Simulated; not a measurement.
# Sb2Eu2B2, r2SCAN: a self-consistent calculation at fixed positions

Program: an electronic-structure code (development build), plane waves with its own PAW datasets. The cell is a known structure type with other elements put in, then strained and with its atoms displaced. It was generated, and needn't be a real material.

## Input

Lengths are in Å, energies in eV and positions fractional. Keys for the starting density, mixing and convergence are left out.

```yaml
crystal:
  lattice:
    - [2.352322, 4.047281, -0.006209]
    - [-2.233841, 3.978876, 0.008087]
    - [-0.024903, 0.001889, 7.993283]
  atoms:
    - { symbol: Sb, position: [0.389442, 0.323974, 0.245713] }
    - { symbol: Sb, position: [0.706788, 0.62343, 0.731552] }
    - { symbol: Eu, position: [0.997522, 0.989531, 0.992493] }
    - { symbol: Eu, position: [0.032937, 0.043478, 0.494014] }
    - { symbol: B, position: [0.285105, 0.436753, 0.759262] }
    - { symbol: B, position: [0.632772, 0.670042, 0.269197] }
kpoints:
  mp_grid: { grid: [5, 5, 3], shift: [0.0, 0.0, 0.5] }
magnetization:
  spin_polarized: false
scf:
  occupations: { method: fermi_dirac }
  lower_state_search: standard
hamiltonian:
  pseudopotentials: { kind: paw }
  xc: r2scan
basis:
  ecutwfc: 500
```

## Result

- Free energy: -30855.8716 eV per cell, -5142.6453 eV per atom (its zero depends on the PAW datasets)
- Energy extrapolated to zero smearing: -30855.7280 eV per cell
- Valence electrons: 70
- k-points at the start of the run: 38
- Spin: not polarised

Electrons near each atom are the smooth valence density's integral over a sphere (radii in Å: Sb 1.40, Eu 1.40, B 1.15). The spheres may overlap, only waves up to 11 Å⁻¹ are summed, and the values aren't ionic charges.

| Atom | Electrons |
|---|---|
| Sb 1 | 13.17 |
| Sb 2 | 13.19 |
| Eu 3 | 14.65 |
| Eu 4 | 14.69 |
| B 5 | 2.31 |
| B 6 | 2.29 |

Long-wave Fourier components of the smooth valence density, as its integral over the cell times exp(-iG·r), in electrons:

| h k l | d, Å | Re | Im |
|---|---|---|---|
| 0 0 1 | 7.993 | -1.40 | 0.10 |
| 1 0 0 | 4.032 | 10.5 | 0.82 |
| 1 1 0 | 4.012 | 13.6 | -3.38 |
| 0 0 2 | 3.997 | -1.48 | -0.36 |
| 0 1 0 | 3.931 | 7.72 | -3.57 |
| 1 0 -1 | 3.608 | 13.9 | -5.13 |
| 1 0 1 | 3.593 | -12.9 | 6.88 |
| 1 1 1 | 3.586 | 16.9 | 5.52 |
| 1 1 -1 | 3.585 | -13.4 | 9.81 |
| 0 1 1 | 3.535 | -12.9 | -0.82 |
| 0 1 -1 | 3.519 | 15.1 | 5.63 |
| 1 0 -2 | 2.846 | 26.0 | -6.13 |
| 1 1 2 | 2.832 | 22.6 | -2.16 |
| 1 0 2 | 2.831 | 29.2 | -1.79 |

This state isn't known to be the ground state.
